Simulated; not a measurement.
# Yb2Zn2Sn2, a composed functional: a self-consistent calculation at fixed positions

Program: an electronic-structure code (development build), plane waves with its own PAW datasets. The cell is a known structure type with other elements put in, then strained and with its atoms displaced. It was generated, and needn't be a real material.

## Input

Lengths are in Å, energies in eV and positions fractional. Keys for the starting density, mixing and convergence are left out.

```yaml
crystal:
  lattice:
    - [4.579817, 0.001785, 0.002511]
    - [-2.288363, 3.960674, -0.000548]
    - [0.004114, 0.001339, 7.50515]
  atoms:
    - { symbol: Yb, position: [0.977276, 0.01044, 0.256917] }
    - { symbol: Yb, position: [0.949535, 0.906849, 0.770374] }
    - { symbol: Zn, position: [0.481889, 0.765065, 0.998382] }
    - { symbol: Zn, position: [0.682713, 0.38258, 0.543003] }
    - { symbol: Sn, position: [0.322715, 0.674001, 0.471886] }
    - { symbol: Sn, position: [0.667875, 0.349743, 0.959827] }
kpoints:
  mp_grid: { grid: [5, 5, 3], shift: [0.5, 0.0, 0.5] }
magnetization:
  spin_polarized: false
scf:
  occupations: { method: cold, width: 0.0477 }
  lower_state_search: standard
hamiltonian:
  pseudopotentials: { kind: paw }
  xc: { exchange: r2scan, correlation: pbe }
basis:
  ecutwfc: 500
```

## Result

- Free energy: -46335.0448 eV per cell, -7722.5075 eV per atom (its zero depends on the PAW datasets)
- Energy extrapolated to zero smearing: -46335.0444 eV per cell
- Valence electrons: 100
- k-points at the start of the run: 38
- Spin: not polarised

Electrons near each atom are the smooth valence density's integral over a sphere (radii in Å: Yb 1.40, Zn 1.40, Sn 1.40). The spheres may overlap, only waves up to 11 Å⁻¹ are summed, and the values aren't ionic charges.

| Atom | Electrons |
|---|---|
| Yb 1 | 22.04 |
| Yb 2 | 22.25 |
| Zn 3 | 11.57 |
| Zn 4 | 11.33 |
| Sn 5 | 12.45 |
| Sn 6 | 12.60 |

Long-wave Fourier components of the smooth valence density, as its integral over the cell times exp(-iG·r), in electrons:

| h k l | d, Å | Re | Im |
|---|---|---|---|
| 0 0 1 | 7.505 | 2.08 | 3.90 |
| 1 0 0 | 3.966 | 13.7 | 16.1 |
| 1 -1 0 | 3.964 | 21.5 | -1.91 |
| 0 1 0 | 3.962 | 17.7 | 13.2 |
| 0 0 2 | 3.753 | -1.12 | 9.74 |
| 1 0 1 | 3.508 | -13.2 | 5.29 |
| 1 -1 1 | 3.506 | 18.1 | -0.09 |
| 1 0 -1 | 3.505 | 4.34 | 9.92 |
| 0 1 1 | 3.504 | 1.38 | -4.55 |
| 1 -1 -1 | 3.504 | -10.1 | 2.14 |
| 0 1 -1 | 3.503 | 13.6 | 6.46 |
| 1 0 2 | 2.728 | -45.0 | 1.59 |
| 1 -1 2 | 2.726 | -42.3 | 5.06 |
| 0 1 2 | 2.725 | -43.5 | 1.32 |

This state isn't known to be the ground state.
